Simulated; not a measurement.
# Cd4Sb3K, PBE: a self-consistent calculation at fixed positions

Program: an electronic-structure code (development build), plane waves with its own PAW datasets. The cell is a known structure type with other elements put in, at an estimated volume. It was generated, and needn't be a real material.

## Input

Lengths are in Å, energies in eV and positions fractional. Keys for the starting density, mixing and convergence are left out.

```yaml
crystal:
  lattice:
    - [2.355611, 4.080032, 0.0]
    - [-2.355611, 4.080032, 0.0]
    - [0.0, -2.720021, 12.612008]
  atoms:
    - { symbol: Cd, position: [0.08918, 0.08918, 0.26754] }
    - { symbol: Cd, position: [0.91082, 0.91082, 0.73246] }
    - { symbol: Cd, position: [0.30141, 0.30141, 0.90423] }
    - { symbol: Cd, position: [0.69859, 0.69859, 0.09577] }
    - { symbol: Sb, position: [0.22775, 0.22775, 0.68325] }
    - { symbol: Sb, position: [0.77225, 0.77225, 0.31675] }
    - { symbol: Sb, position: [0.0, 0.0, 0.0] }
    - { symbol: K, position: [0.5, 0.5, 0.5] }
kpoints:
  mp_grid: { grid: [5, 5, 2], shift: [0.5, 0.5, 0.0] }
magnetization:
  spin_polarized: false
scf:
  occupations: { method: fermi_dirac }
  lower_state_search: "off"
hamiltonian:
  pseudopotentials: { kind: paw }
  xc: pbe
basis:
  ecutwfc: 420
```

## Result

- Free energy: -54010.5183 eV per cell, -6751.3148 eV per atom (its zero depends on the PAW datasets)
- Energy extrapolated to zero smearing: -54010.5055 eV per cell
- Valence electrons: 134
- k-points at the start of the run: 18
- Spin: not polarised

Electrons near each atom are the smooth valence density's integral over a sphere (radii in Å: Cd 1.40, Sb 1.40, K 1.40). The spheres may overlap, only waves up to 11 Å⁻¹ are summed, and the values aren't ionic charges.

| Atom | Electrons |
|---|---|
| Cd 1 | 18.75 |
| Cd 2 | 18.75 |
| Cd 3 | 18.69 |
| Cd 4 | 18.69 |
| Sb 5 | 13.23 |
| Sb 6 | 13.23 |
| Sb 7 | 13.15 |
| K 8 | 7.83 |

Long-wave Fourier components of the smooth valence density, as its integral over the cell times exp(-iG·r), in electrons:

| h k l | d, Å | Re | Im |
|---|---|---|---|
| 0 0 1 | 12.612 | 21.9 | 0.00 |
| 0 0 2 | 6.306 | -19.2 | 0.00 |
| 0 0 3 | 4.204 | 29.2 | 0.00 |
| 0 1 0 | 4.056 | 24.5 | 0.00 |
| 1 0 0 | 4.056 | 24.5 | 0.00 |
| 1 1 -1 | 4.056 | 24.5 | 0.00 |
| 0 1 -1 | 3.988 | -15.3 | 0.00 |
| 1 1 0 | 3.988 | -15.3 | 0.00 |
| 1 0 -1 | 3.988 | -15.3 | 0.00 |
| 0 1 1 | 3.746 | 23.6 | 0.00 |
| 1 1 -2 | 3.746 | 23.6 | 0.00 |
| 1 0 1 | 3.746 | 23.6 | 0.00 |
| 0 1 -2 | 3.591 | -40.5 | 0.00 |
| 1 1 1 | 3.591 | -40.5 | 0.00 |

This state isn't known to be the ground state.
